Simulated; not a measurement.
# Ru2O2Hg, PBE with spin-orbit coupling: a self-consistent calculation at fixed positions

Program: an electronic-structure code (development build), plane waves with its own PAW datasets. The cell is a known structure type with other elements put in, then strained and with its atoms displaced. It was generated, and needn't be a real material.

## Input

Lengths are in Å, energies in eV and positions fractional. Keys for the starting density, mixing and convergence are left out.

```yaml
crystal:
  lattice:
    - [0.080771, 3.146871, -0.064894]
    - [3.270796, 0.080771, -0.027797]
    - [1.729945, 1.740263, -6.257275]
  atoms:
    - { symbol: Ru, position: [0.326539, 0.319374, 0.34989], spin: 2, spin_axis: [-0.60996, -0.79219, 0.01978] }
    - { symbol: Ru, position: [0.682025, 0.676561, 0.642767], spin: 2, spin_axis: [-0.60996, -0.79219, 0.01978] }
    - { symbol: O, position: [0.140266, 0.14097, 0.706606] }
    - { symbol: O, position: [0.86171, 0.853093, 0.295769] }
    - { symbol: Hg, position: [0.998454, 0.995907, 0.003337] }
kpoints:
  mp_grid: { grid: [6, 6, 3], shift: [0.0, 0.0, 0.0] }
magnetization:
  noncollinear: true
  spin_orbit: true
scf:
  occupations: { method: fermi_dirac, width: 0.0446 }
hamiltonian:
  pseudopotentials: { kind: paw_fr }
  xc: pbe
basis:
  ecutwfc: 420
```

## Result

- Free energy: -26739.0011 eV per cell, -5347.8002 eV per atom (its zero depends on the PAW datasets)
- Energy extrapolated to zero smearing: -26738.9854 eV per cell
- Valence electrons: 64
- k-points at the start of the run: 108
- Spin: spinor wavefunctions
- Total spin moment of the cell: about (-3.1, -2.9, 0.2) μB

Electrons near each atom are the smooth valence density's integral over a sphere (radii in Å: Ru 1.40, O 0.95, Hg 1.40). The spheres may overlap, only waves up to 11 Å⁻¹ are summed, and the values aren't ionic charges. The spin moments are the program's own, under a smooth weight round each atom that overlaps its neighbours', so an atom can show some of a neighbour's spin and they needn't add up to the total.

| Atom | Electrons | Spin moment (x, y, z), μB |
|---|---|---|
| Ru 1 | 15.00 | -1.13, -1.06, 0.09 |
| Ru 2 | 14.99 | -1.21, -1.13, 0.10 |
| O 3 | 5.77 | -0.25, -0.24, 0.02 |
| O 4 | 5.81 | -0.25, -0.24, 0.02 |
| Hg 5 | 19.43 | -0.05, -0.04, 0.01 |

Long-wave Fourier components of the smooth valence density, as its integral over the cell times exp(-iG·r), in electrons:

| h k l | d, Å | Re | Im |
|---|---|---|---|
| 0 0 1 | 6.206 | -2.44 | -0.74 |
| 0 1 1 | 3.172 | 9.00 | -0.19 |
| 0 1 0 | 3.148 | 9.68 | 0.31 |
| 0 0 2 | 3.103 | 0.08 | -0.68 |
| 1 0 1 | 3.076 | 8.72 | -0.16 |
| 1 0 0 | 3.017 | 9.55 | 0.30 |
| 0 1 2 | 2.584 | 19.8 | 0.77 |
| 1 0 2 | 2.552 | 19.4 | 0.13 |
| 0 1 -1 | 2.545 | 19.4 | 0.13 |
| 1 0 -1 | 2.455 | 18.6 | -0.47 |
| 1 1 1 | 2.323 | 31.2 | 0.30 |
| 1 -1 0 | 2.210 | 29.4 | -0.86 |
| 1 1 2 | 2.206 | -1.38 | -0.32 |
| 1 1 0 | 2.147 | -0.80 | 0.41 |

This state isn't known to be the ground state.
